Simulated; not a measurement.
# CH4, a composed functional: a self-consistent calculation at fixed positions

Program: an electronic-structure code (development build), plane waves with its own PAW datasets. The system is an isolated atom, molecule or cluster in a periodic box.

## Input

Lengths are in Å, energies in eV and positions fractional. Keys for the starting density, mixing and convergence are left out.

```yaml
crystal:
  lattice:
    - [8.89742, 0.0, 0.0]
    - [0.0, 8.855081, 0.0]
    - [0.0, 0.0, 8.85417]
  atoms:
    - { symbol: C, position: [0.484661599, 0.508197123, 0.463450956] }
    - { symbol: H, position: [0.402131913, 0.40405464, 0.448627423] }
    - { symbol: H, position: [0.460651278, 0.59594536, 0.404096221] }
    - { symbol: H, position: [0.597868087, 0.471249122, 0.438537999] }
    - { symbol: H, position: [0.472837023, 0.508481297, 0.595903779] }
kpoints:
  mp_grid: { grid: [1, 1, 1], shift: [0.0, 0.0, 0.0] }
magnetization:
  spin_polarized: false
scf:
  occupations: { method: gaussian, width: 0.0299 }
  lower_state_search: "off"
hamiltonian:
  pseudopotentials: { kind: paw }
  xc: { exchange: { b88: 0.51, rpbe: 0.49 }, correlation: lyp }
basis:
  ecutwfc: 420
```

## Result

- Free energy: -316.3958 eV per cell, -63.2792 eV per atom (its zero depends on the PAW datasets)
- Energy extrapolated to zero smearing: -316.3958 eV per cell
- Valence electrons: 8
- k-points at the start of the run: 1
- Spin: not polarised

Electrons near each atom are the smooth valence density's integral over a sphere (radii in Å: C 1.06, H 0.66). The spheres may overlap, only waves up to 11 Å⁻¹ are summed, and the values aren't ionic charges.

| Atom | Electrons |
|---|---|
| C 1 | 4.55 |
| H 2 | 0.77 |
| H 3 | 1.05 |
| H 4 | 0.89 |
| H 5 | 0.78 |

Long-wave Fourier components of the smooth valence density, as its integral over the cell times exp(-iG·r), in electrons:

| h k l | d, Å | Re | Im |
|---|---|---|---|
| 1 0 0 | 8.897 | -7.16 | -0.75 |
| 0 1 0 | 8.855 | -7.21 | 0.08 |
| 0 0 1 | 8.854 | -7.02 | -1.51 |
| 1 1 0 | 6.276 | 6.43 | 0.43 |
| 1 -1 0 | 6.276 | 6.52 | 0.77 |
| 1 0 1 | 6.276 | 6.19 | 1.96 |
| 1 0 -1 | 6.276 | 6.39 | -0.66 |
| 0 1 1 | 6.261 | 6.39 | 1.27 |
| 0 1 -1 | 6.261 | 6.29 | -1.32 |
| 1 1 1 | 5.120 | -5.66 | -1.54 |
| 1 1 -1 | 5.120 | -5.62 | 0.72 |
| 1 -1 1 | 5.120 | -5.63 | -1.74 |
| 1 -1 -1 | 5.120 | -5.88 | 0.50 |
| 2 0 0 | 4.449 | 5.16 | 1.24 |

This state isn't known to be the ground state.
